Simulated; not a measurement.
# SeBi2OAl, PBE: a self-consistent calculation at fixed positions

Program: an electronic-structure code (development build), plane waves with its own PAW datasets. The cell is a crystal's, with a point defect. It was generated, and needn't be a real material.

## Input

Lengths are in Å, energies in eV and positions fractional. Keys for the starting density, mixing and convergence are left out.

```yaml
crystal:
  lattice:
    - [-0.011071, 4.091574, -0.083919]
    - [3.965905, -0.011071, -0.001532]
    - [1.979822, 2.171953, -6.28663]
  atoms:
    - { symbol: Se, position: [0.994417, 0.014379, 0.019473] }
    - { symbol: Bi, position: [0.337112, 0.374965, 0.290348] }
    - { symbol: Bi, position: [0.623013, 0.672908, 0.708537] }
    - { symbol: O, position: [0.486689, 0.995975, 0.978815] }
    - { symbol: Al, position: [0.022264, 0.520592, 0.997962] }
kpoints:
  mp_grid: { grid: [5, 5, 3], shift: [0.5, 0.5, 0.5] }
magnetization:
  spin_polarized: false
scf:
  occupations: { method: fermi_dirac }
  lower_state_search: "off"
hamiltonian:
  pseudopotentials: { kind: paw }
  xc: pbe
basis:
  ecutwfc: 420
```

## Result

- Free energy: -31359.9160 eV per cell, -6271.9832 eV per atom (its zero depends on the PAW datasets)
- Energy extrapolated to zero smearing: -31359.8753 eV per cell
- Valence electrons: 55
- k-points at the start of the run: 38
- Spin: not polarised

Electrons near each atom are the smooth valence density's integral over a sphere (radii in Å: Se 1.40, Bi 1.40, O 0.95, Al 1.40). The spheres may overlap, only waves up to 11 Å⁻¹ are summed, and the values aren't ionic charges.

| Atom | Electrons |
|---|---|
| Se 1 | 15.79 |
| Bi 2 | 12.83 |
| Bi 3 | 12.82 |
| O 4 | 5.63 |
| Al 5 | 3.65 |

Long-wave Fourier components of the smooth valence density, as its integral over the cell times exp(-iG·r), in electrons:

| h k l | d, Å | Re | Im |
|---|---|---|---|
| 0 0 1 | 6.240 | 15.5 | -1.03 |
| 1 0 1 | 3.934 | -3.04 | -3.81 |
| 1 0 0 | 3.839 | -3.49 | -1.68 |
| 0 1 1 | 3.781 | 3.64 | 0.09 |
| 0 1 0 | 3.779 | 4.61 | 0.86 |
| 0 0 2 | 3.120 | 1.49 | -1.55 |
| 1 0 2 | 2.979 | 21.2 | -1.96 |
| 0 1 2 | 2.872 | 27.2 | -4.17 |
| 0 1 -1 | 2.869 | 28.1 | -2.25 |
| 1 0 -1 | 2.857 | 20.0 | 3.42 |
| 1 -1 0 | 2.855 | 20.1 | 5.17 |
| 1 1 1 | 2.839 | 20.6 | -3.06 |
| 1 -1 1 | 2.624 | 2.00 | -1.79 |
| 1 1 2 | 2.613 | 2.18 | -4.21 |

This state isn't known to be the ground state.
